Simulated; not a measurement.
# Ca2S2O8, a composed functional: a self-consistent calculation at fixed positions

Program: an electronic-structure code (development build), plane waves with its own PAW datasets. The cell is a slab in vacuum. It was generated, and needn't be a real material.

## Input

Lengths are in Å, energies in eV and positions fractional. Keys for the starting density, mixing and convergence are left out.

```yaml
crystal:
  lattice:
    - [4.895715, 0.0, 0.0]
    - [0.003055, -7.365514, 0.0]
    - [0.0, 0.0, 14.888399]
  atoms:
    - { symbol: Ca, position: [0.242542, 0.231857, 0.252323] }
    - { symbol: Ca, position: [0.640571, 0.766125, 0.04062] }
    - { symbol: S, position: [0.100748, 0.750453, 0.206081] }
    - { symbol: S, position: [0.812154, 0.236504, 0.091137] }
    - { symbol: O, position: [0.751845, 0.766902, 0.23134] }
    - { symbol: O, position: [0.149317, 0.751565, 0.114361] }
    - { symbol: O, position: [0.133475, 0.212616, 0.102848] }
    - { symbol: O, position: [0.714562, 0.239466, 0.203272] }
    - { symbol: O, position: [0.215813, 0.909595, 0.254558] }
    - { symbol: O, position: [0.206839, 0.568008, 0.257284] }
    - { symbol: O, position: [0.704974, 0.422428, 0.065411] }
    - { symbol: O, position: [0.658532, 0.058598, 0.072772] }
kpoints:
  mp_grid: { grid: [4, 3, 1], shift: [0.5, 0.0, 0.0] }
magnetization:
  spin_polarized: false
scf:
  occupations: { method: fermi_dirac }
  lower_state_search: "off"
hamiltonian:
  pseudopotentials: { kind: paw }
  xc: { exchange: rpw86, correlation: pbe }
basis:
  ecutwfc: 420
```

## Result

- Free energy: -10087.9363 eV per cell, -840.6614 eV per atom (its zero depends on the PAW datasets)
- Energy extrapolated to zero smearing: -10087.9265 eV per cell
- Valence electrons: 80
- k-points at the start of the run: 6
- Spin: not polarised

Electrons near each atom are the smooth valence density's integral over a sphere (radii in Å: Ca 1.40, S 1.32, O 0.95). The spheres may overlap, only waves up to 11 Å⁻¹ are summed, and the values aren't ionic charges.

| Atom | Electrons |
|---|---|
| Ca 1 | 8.36 |
| Ca 2 | 8.31 |
| S 3 | 8.99 |
| S 4 | 8.24 |
| O 5 | 5.54 |
| O 6 | 6.06 |
| O 7 | 5.74 |
| O 8 | 5.66 |
| O 9 | 5.91 |
| O 10 | 5.71 |
| O 11 | 5.81 |
| O 12 | 5.83 |

Long-wave Fourier components of the smooth valence density, as the integral over the cell of the density times exp(-iG·r), in electrons:

| h k l | d, Å | Re | Im |
|---|---|---|---|
| 0 0 1 | 14.888 | 37.4 | -57.0 |
| 0 0 2 | 7.444 | -15.9 | -35.2 |
| 0 1 0 | 7.365 | 4.50 | 0.88 |
| 0 1 1 | 6.602 | 2.87 | -3.71 |
| 0 1 -1 | 6.602 | 2.54 | 2.50 |
| 0 1 2 | 5.236 | -3.45 | -3.92 |
| 0 1 -2 | 5.236 | 2.73 | 2.23 |
| 0 0 3 | 4.963 | -4.87 | 0.56 |
| 1 0 0 | 4.896 | 4.17 | 1.30 |
| 1 0 1 | 4.651 | -8.82 | 5.91 |
| 1 0 -1 | 4.651 | 5.62 | 19.4 |
| 0 1 3 | 4.116 | -5.99 | 2.09 |
| 0 1 -3 | 4.116 | 3.43 | 4.47 |
| 1 0 2 | 4.090 | -0.28 | 16.8 |

This state isn't known to be the ground state.
